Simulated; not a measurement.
# SmS2Rb, PBE: a self-consistent calculation at fixed positions

Program: an electronic-structure code (development build), plane waves with its own PAW datasets. The cell is a slab in vacuum. It was generated, and needn't be a real material.

## Input

Lengths are in Å, energies in eV and positions fractional. Keys for the starting density, mixing and convergence are left out.

```yaml
crystal:
  lattice:
    - [4.128607, 0.0, 0.0]
    - [2.14175, 7.726408, 0.0]
    - [0.0, 0.0, 19.84575777]
  atoms:
    - { symbol: Sm, position: [0.325429, 0.450645, 0.46117264] }
    - { symbol: S, position: [0.758916, 0.675606, 0.42830312] }
    - { symbol: S, position: [0.921736, 0.245585, 0.50786854] }
    - { symbol: Rb, position: [0.611867, 0.92611, 0.57169688] }
kpoints:
  mp_grid: { grid: [5, 3, 1], shift: [0.0, 0.5, 0.0] }
magnetization:
  spin_polarized: false
scf:
  occupations: { method: fermi_dirac, width: 0.0262 }
  lower_state_search: "off"
hamiltonian:
  pseudopotentials: { kind: paw }
  xc: pbe
efield:
  axis: 3
  dipole_correction: true
basis:
  ecutwfc: 420
```

## Result

- Free energy: -13315.5130 eV per cell, -3328.8782 eV per atom (its zero depends on the PAW datasets)
- Energy extrapolated to zero smearing: -13315.4808 eV per cell
- Valence electrons: 37
- k-points at the start of the run: 8
- Spin: not polarised

Electrons near each atom are the smooth valence density's integral over a sphere (radii in Å: Sm 1.40, S 1.32, Rb 1.40). The spheres may overlap, only waves up to 11 Å⁻¹ are summed, and the values aren't ionic charges.

| Atom | Electrons |
|---|---|
| Sm 1 | 13.66 |
| S 2 | 5.22 |
| S 3 | 5.26 |
| Rb 4 | 7.44 |

Long-wave Fourier components of the smooth valence density, as the integral over the cell of the density times exp(-iG·r), in electrons:

| h k l | d, Å | Re | Im |
|---|---|---|---|
| 0 0 1 | 19.846 | -34.4 | -2.38 |
| 0 0 2 | 9.923 | 27.5 | 4.53 |
| 0 1 0 | 7.726 | -8.87 | -1.49 |
| 0 1 1 | 7.200 | 8.88 | 9.22 |
| 0 1 -1 | 7.200 | 8.67 | -4.88 |
| 0 0 3 | 6.615 | -18.3 | -6.24 |
| 0 1 2 | 6.096 | -8.46 | -16.5 |
| 0 1 -2 | 6.096 | -8.44 | 8.63 |
| 0 1 3 | 5.025 | 7.44 | 21.4 |
| 0 1 -3 | 5.025 | 8.17 | -9.56 |
| 0 0 4 | 4.961 | 9.04 | 7.42 |
| 0 1 4 | 4.175 | -5.82 | -23.1 |
| 0 1 -4 | 4.175 | -7.62 | 8.34 |
| 1 1 0 | 3.998 | -5.33 | 6.76 |

This state isn't known to be the ground state. Spin polarisation was switched off, and a magnetic state may lie much lower.
